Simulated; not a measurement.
# O6KClAs4F, a composed functional: a self-consistent calculation at fixed positions

Program: an electronic-structure code (development build), plane waves with its own PAW datasets. The cell is a crystal's, with a point defect. It was generated, and needn't be a real material.

## Input

Lengths are in Å, energies in eV and positions fractional. Keys for the starting density, mixing and convergence are left out.

```yaml
crystal:
  lattice:
    - [5.228988, 0.018739, -0.000468]
    - [-2.598265, 4.498211, 0.002398]
    - [-0.000791, 0.004226, 8.847425]
  atoms:
    - { symbol: O, position: [0.504593, 0.004507, 0.313002] }
    - { symbol: O, position: [0.504245, 0.502815, 0.312784] }
    - { symbol: O, position: [0.998277, 0.493179, 0.312711] }
    - { symbol: O, position: [0.003707, 0.500673, 0.690074] }
    - { symbol: O, position: [0.495986, 0.4947, 0.690682] }
    - { symbol: O, position: [0.497355, 0.002463, 0.685543] }
    - { symbol: K, position: [0.006078, 0.002715, 0.496961] }
    - { symbol: Cl, position: [0.004363, 0.004976, 0.001602] }
    - { symbol: As, position: [0.329789, 0.668732, 0.201995] }
    - { symbol: As, position: [0.660043, 0.333944, 0.205486] }
    - { symbol: As, position: [0.339994, 0.670286, 0.793011] }
    - { symbol: As, position: [0.66717, 0.329497, 0.796039] }
    - { symbol: F, position: [0.377128, 0.390897, 0.037444] }
kpoints:
  mp_grid: { grid: [4, 4, 2], shift: [0.0, 0.0, 0.5] }
magnetization:
  spin_polarized: false
scf:
  occupations: { method: fermi_dirac }
  lower_state_search: "off"
hamiltonian:
  pseudopotentials: { kind: paw }
  xc:
    exchange: { pbe: { weight: 1.0, kappa: 1.008, mu: 0.1399 } }
    correlation: { pbe: { weight: 1.0, beta: 0.048 } }
total_charge: -2
basis:
  ecutwfc: 420
```

## Result

- Free energy: -26032.3139 eV per cell, -2002.4857 eV per atom (its zero depends on the PAW datasets)
- Energy extrapolated to zero smearing: -26032.2474 eV per cell
- Valence electrons: 121
- k-points at the start of the run: 16
- Spin: not polarised

Electrons near each atom are the smooth valence density's integral over a sphere (radii in Å: O 0.95, K 1.40, Cl 1.28, As 1.40, F 0.96). The spheres may overlap, only waves up to 11 Å⁻¹ are summed, and the values aren't ionic charges.

| Atom | Electrons |
|---|---|
| O 1 | 5.87 |
| O 2 | 5.86 |
| O 3 | 5.84 |
| O 4 | 5.86 |
| O 5 | 5.88 |
| O 6 | 5.88 |
| K 7 | 7.83 |
| Cl 8 | 6.30 |
| As 9 | 15.24 |
| As 10 | 15.51 |
| As 11 | 15.49 |
| As 12 | 15.36 |
| F 13 | 6.79 |

Long-wave Fourier components of the smooth valence density, as its integral over the cell times exp(-iG·r), in electrons:

| h k l | d, Å | Re | Im |
|---|---|---|---|
| 0 0 1 | 8.847 | 7.80 | -1.69 |
| 1 0 0 | 4.537 | -28.2 | -4.80 |
| 1 -1 0 | 4.509 | -16.8 | 0.23 |
| 0 1 0 | 4.508 | -27.3 | -4.60 |
| 0 0 2 | 4.424 | -45.0 | -2.83 |
| 1 0 1 | 4.038 | -9.25 | -3.37 |
| 1 0 -1 | 4.037 | -7.53 | -4.67 |
| 1 -1 -1 | 4.018 | 2.46 | 2.33 |
| 0 1 1 | 4.018 | -9.62 | -2.29 |
| 1 -1 1 | 4.016 | 1.47 | -1.09 |
| 0 1 -1 | 4.015 | -7.71 | -4.64 |
| 1 0 2 | 3.168 | 26.3 | -1.63 |
| 1 0 -2 | 3.167 | 32.5 | -5.75 |
| 1 -1 -2 | 3.159 | 37.1 | 2.67 |

This state isn't known to be the ground state.
